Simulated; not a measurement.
# RhTe4, r2SCAN: a self-consistent calculation at fixed positions

Program: an electronic-structure code (development build), plane waves with its own PAW datasets. The cell is a crystal's, with a point defect. It was generated, and needn't be a real material.

## Input

Lengths are in Å, energies in eV and positions fractional. Keys for the starting density, mixing and convergence are left out.

```yaml
crystal:
  lattice:
    - [5.698855, 3.277602, -0.007051]
    - [-1.914792, 3.303884, -0.001212]
    - [-0.004043, -0.004272, 5.244524]
  atoms:
    - { symbol: Rh, position: [0.513812, 0.467951, 0.969025] }
    - { symbol: Te, position: [0.156167, 0.550791, 0.255519] }
    - { symbol: Te, position: [0.678398, 0.979627, 0.216183] }
    - { symbol: Te, position: [0.34641, 0.994062, 0.778539] }
    - { symbol: Te, position: [0.85194, 0.525635, 0.736987] }
kpoints:
  mp_grid: { grid: [3, 5, 4], shift: [0.5, 0.0, 0.0] }
magnetization:
  spin_polarized: false
scf:
  occupations: { method: fermi_dirac }
  lower_state_search: "off"
hamiltonian:
  pseudopotentials: { kind: paw }
  xc: r2scan
basis:
  ecutwfc: 500
```

## Result

- Free energy: -34393.9255 eV per cell, -6878.7851 eV per atom (its zero depends on the PAW datasets)
- Energy extrapolated to zero smearing: -34393.8634 eV per cell
- Valence electrons: 81
- k-points at the start of the run: 31
- Spin: not polarised

Electrons near each atom are the smooth valence density's integral over a sphere (radii in Å: Rh 1.40, Te 1.40). The spheres may overlap, only waves up to 11 Å⁻¹ are summed, and the values aren't ionic charges.

| Atom | Electrons |
|---|---|
| Rh 1 | 16.86 |
| Te 2 | 13.95 |
| Te 3 | 14.13 |
| Te 4 | 14.25 |
| Te 5 | 14.01 |

Long-wave Fourier components of the smooth valence density, as its integral over the cell times exp(-iG·r), in electrons:

| h k l | d, Å | Re | Im |
|---|---|---|---|
| 1 0 0 | 6.574 | -13.1 | 2.01 |
| 0 0 1 | 5.245 | 17.7 | 2.83 |
| 1 0 -1 | 4.104 | -16.3 | 4.84 |
| 1 0 1 | 4.096 | -15.4 | -2.44 |
| 0 1 0 | 3.819 | -11.7 | 4.58 |
| 1 -1 0 | 3.307 | -10.7 | -4.53 |
| 1 1 0 | 3.297 | -9.32 | 3.99 |
| 2 0 0 | 3.287 | -5.08 | -0.14 |
| 0 1 -1 | 3.088 | -8.54 | 0.23 |
| 0 1 1 | 3.086 | -3.06 | -4.40 |
| 1 -1 -1 | 2.798 | -20.2 | -4.19 |
| 1 -1 1 | 2.796 | 37.2 | 0.40 |
| 1 1 -1 | 2.793 | -20.1 | 3.52 |
| 1 1 1 | 2.789 | 37.2 | -0.33 |

This state isn't known to be the ground state.
